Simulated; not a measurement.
# ReTi, r2SCAN: a self-consistent calculation at fixed positions

Program: an electronic-structure code (development build), plane waves with its own PAW datasets. The cell is a known structure type with other elements put in, then strained and with its atoms displaced. It was generated, and needn't be a real material.

## Input

Lengths are in Å, energies in eV and positions fractional. Keys for the starting density, mixing and convergence are left out.

```yaml
crystal:
  lattice:
    - [2.863145, -0.000299, -0.005034]
    - [-0.000299, 2.892898, -0.015081]
    - [-0.00593, -0.017767, 3.375356]
  atoms:
    - { symbol: Re, position: [0.016149, 0.034425, 0.988818] }
    - { symbol: Ti, position: [0.481743, 0.494712, 0.484809] }
kpoints:
  mp_grid: { grid: [6, 6, 5], shift: [0.5, 0.5, 0.5] }
magnetization:
  spin_polarized: false
scf:
  occupations: { method: fermi_dirac, width: 0.0651 }
  lower_state_search: "off"
hamiltonian:
  pseudopotentials: { kind: paw }
  xc: r2scan
basis:
  ecutwfc: 500
```

## Result

- Free energy: -13385.4821 eV per cell, -6692.7410 eV per atom (its zero depends on the PAW datasets)
- Energy extrapolated to zero smearing: -13385.4671 eV per cell
- Valence electrons: 27
- k-points at the start of the run: 90
- Spin: not polarised

Electrons near each atom are the smooth valence density's integral over a sphere (radii in Å: Re 1.40, Ti 1.40). The spheres may overlap, only waves up to 11 Å⁻¹ are summed, and the values aren't ionic charges.

| Atom | Electrons |
|---|---|
| Re 1 | 14.03 |
| Ti 2 | 11.61 |

Long-wave Fourier components of the smooth valence density, as its integral over the cell times exp(-iG·r), in electrons:

| h k l | d, Å | Re | Im |
|---|---|---|---|
| 0 0 1 | 3.375 | 1.30 | -0.12 |
| 0 1 0 | 2.893 | 0.64 | -1.97 |
| 1 0 0 | 2.863 | 0.81 | -1.62 |
| 0 1 -1 | 2.208 | 10.6 | -1.87 |
| 1 0 -1 | 2.187 | 10.6 | -0.81 |
| 0 1 1 | 2.185 | 10.5 | -0.09 |
| 1 0 1 | 2.180 | 10.5 | 0.94 |
| 1 -1 0 | 2.035 | 9.55 | 0.94 |
| 1 1 0 | 2.035 | 9.29 | -0.75 |
| 1 1 -1 | 1.750 | -0.80 | -1.49 |
| 1 -1 1 | 1.747 | -0.55 | -0.07 |
| 1 -1 -1 | 1.739 | -0.57 | 0.20 |
| 1 1 1 | 1.735 | -0.55 | -1.74 |
| 0 0 2 | 1.688 | 6.66 | 1.13 |

This state isn't known to be the ground state.
